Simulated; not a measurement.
# NiO2, PBE: a self-consistent calculation at fixed positions

Program: an electronic-structure code (development build), plane waves with its own PAW datasets. The cell matches entry 1522025 of the Crystallography Open Database, at 0.997 times its volume per atom.

## Input

Lengths are in Å, energies in eV and positions fractional. Keys for the starting density, mixing and convergence are left out.

```yaml
crystal:
  lattice:
    - [0.0, 2.811113, 0.0]
    - [2.435113, -1.405557, 0.0]
    - [-1.605614, 0.0, -4.520507]
  atoms:
    - { symbol: Ni, position: [0.0, 0.0, 0.0] }
    - { symbol: O, position: [0.262, 0.524, 0.769] }
    - { symbol: O, position: [0.738, 0.476, 0.231] }
kpoints:
  mp_grid: { grid: [7, 8, 4], shift: [0.0, 0.5, 0.5] }
magnetization:
  spin_polarized: false
scf:
  occupations: { method: fermi_dirac, width: 0.076 }
  lower_state_search: "off"
hamiltonian:
  pseudopotentials: { kind: paw }
  xc: pbe
basis:
  ecutwfc: 420
```

## Result

- Free energy: -6971.5506 eV per cell, -2323.8502 eV per atom (its zero depends on the PAW datasets)
- Energy extrapolated to zero smearing: -6971.5505 eV per cell
- Valence electrons: 30
- k-points at the start of the run: 112
- Spin: not polarised

Electrons near each atom are the smooth valence density's integral over a sphere (radii in Å: Ni 1.38, O 0.95). The spheres may overlap, only waves up to 11 Å⁻¹ are summed, and the values aren't ionic charges.

| Atom | Electrons |
|---|---|
| Ni 1 | 18.60 |
| O 2 | 5.53 |
| O 3 | 5.53 |

Long-wave Fourier components of the smooth valence density, as its integral over the cell times exp(-iG·r), in electrons:

| h k l | d, Å | Re | Im |
|---|---|---|---|
| 0 0 1 | 4.521 | 16.7 | 0.00 |
| 1 -1 0 | 2.397 | 11.3 | 0.00 |
| 1 0 0 | 2.397 | 11.3 | 0.00 |
| 0 1 -1 | 2.395 | 12.1 | 0.00 |
| 0 1 0 | 2.295 | 4.62 | 0.00 |
| 1 0 -1 | 2.290 | 4.55 | 0.00 |
| 1 -1 1 | 2.290 | 4.55 | 0.00 |
| 0 0 2 | 2.260 | 4.82 | 0.00 |
| 1 -1 -1 | 1.979 | 16.0 | 0.00 |
| 1 0 1 | 1.979 | 16.0 | 0.00 |
| 0 1 -2 | 1.974 | 16.1 | 0.00 |
| 0 1 1 | 1.815 | 8.20 | 0.00 |
| 1 -1 2 | 1.810 | 8.71 | 0.00 |
| 1 0 -2 | 1.810 | 8.71 | 0.00 |

This state isn't known to be the ground state.
